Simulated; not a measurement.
# F6MnK2Na, revPBE: a self-consistent calculation at fixed positions

Program: an electronic-structure code (development build), plane waves with its own PAW datasets. The cell is a known structure type with other elements put in, at an estimated volume. It was generated, and needn't be a real material.

## Input

Lengths are in Å, energies in eV and positions fractional. Keys for the starting density, mixing and convergence are left out.

```yaml
crystal:
  lattice:
    - [0.0, 5.717924, 0.0]
    - [5.717924, 0.0, 0.0]
    - [2.858962, 2.858962, -4.185733]
  atoms:
    - { symbol: F, position: [0.231, 0.231, 0.538] }
    - { symbol: F, position: [0.769, 0.769, 0.462] }
    - { symbol: Mn, position: [0.0, 0.0, 0.0] }
    - { symbol: K, position: [0.75, 0.25, 0.5] }
    - { symbol: K, position: [0.25, 0.75, 0.5] }
    - { symbol: F, position: [0.221, 0.221, 0.0] }
    - { symbol: F, position: [0.221, 0.779, 0.0] }
    - { symbol: F, position: [0.779, 0.779, 0.0] }
    - { symbol: F, position: [0.779, 0.221, 0.0] }
    - { symbol: Na, position: [0.5, 0.5, 0.0] }
kpoints:
  mp_grid: { grid: [4, 4, 4], shift: [0.0, 0.0, 0.0] }
magnetization:
  spin_polarized: false
scf:
  occupations: { method: fermi_dirac }
  lower_state_search: "off"
hamiltonian:
  pseudopotentials: { kind: paw }
  xc: revpbe
basis:
  ecutwfc: 420
```

## Result

- Free energy: -13339.7261 eV per cell, -1333.9726 eV per atom (its zero depends on the PAW datasets)
- Energy extrapolated to zero smearing: -13339.5421 eV per cell
- Valence electrons: 84
- k-points at the start of the run: 13
- Spin: not polarised

Electrons near each atom are the smooth valence density's integral over a sphere (radii in Å: F 0.96, Mn 1.40, K 1.40, Na 1.40). The spheres may overlap, only waves up to 11 Å⁻¹ are summed, and the values aren't ionic charges.

| Atom | Electrons |
|---|---|
| F 1 | 6.73 |
| F 2 | 6.73 |
| Mn 3 | 16.57 |
| K 4 | 7.83 |
| K 5 | 7.83 |
| F 6 | 6.78 |
| F 7 | 6.78 |
| F 8 | 6.78 |
| F 9 | 6.78 |
| Na 10 | 8.49 |

Long-wave Fourier components of the smooth valence density, as its integral over the cell times exp(-iG·r), in electrons:

| h k l | d, Å | Re | Im |
|---|---|---|---|
| 0 1 0 | 4.722 | 11.0 | 0.00 |
| 0 1 1 | 4.722 | 11.0 | 0.00 |
| 1 0 0 | 4.722 | 11.0 | 0.00 |
| 1 0 1 | 4.722 | 11.0 | 0.00 |
| 0 0 1 | 4.186 | 19.4 | 0.00 |
| 1 1 1 | 4.043 | 19.9 | 0.00 |
| 1 -1 0 | 4.043 | 19.9 | 0.00 |
| 1 1 0 | 2.908 | 16.6 | 0.00 |
| 1 1 2 | 2.908 | 16.6 | 0.00 |
| 1 -1 1 | 2.908 | 16.6 | 0.00 |
| 1 -1 -1 | 2.908 | 16.6 | 0.00 |
| 0 2 1 | 2.859 | 16.8 | 0.00 |
| 2 0 1 | 2.859 | 16.8 | 0.00 |
| 0 1 2 | 2.508 | 3.10 | 0.00 |

This state isn't known to be the ground state.
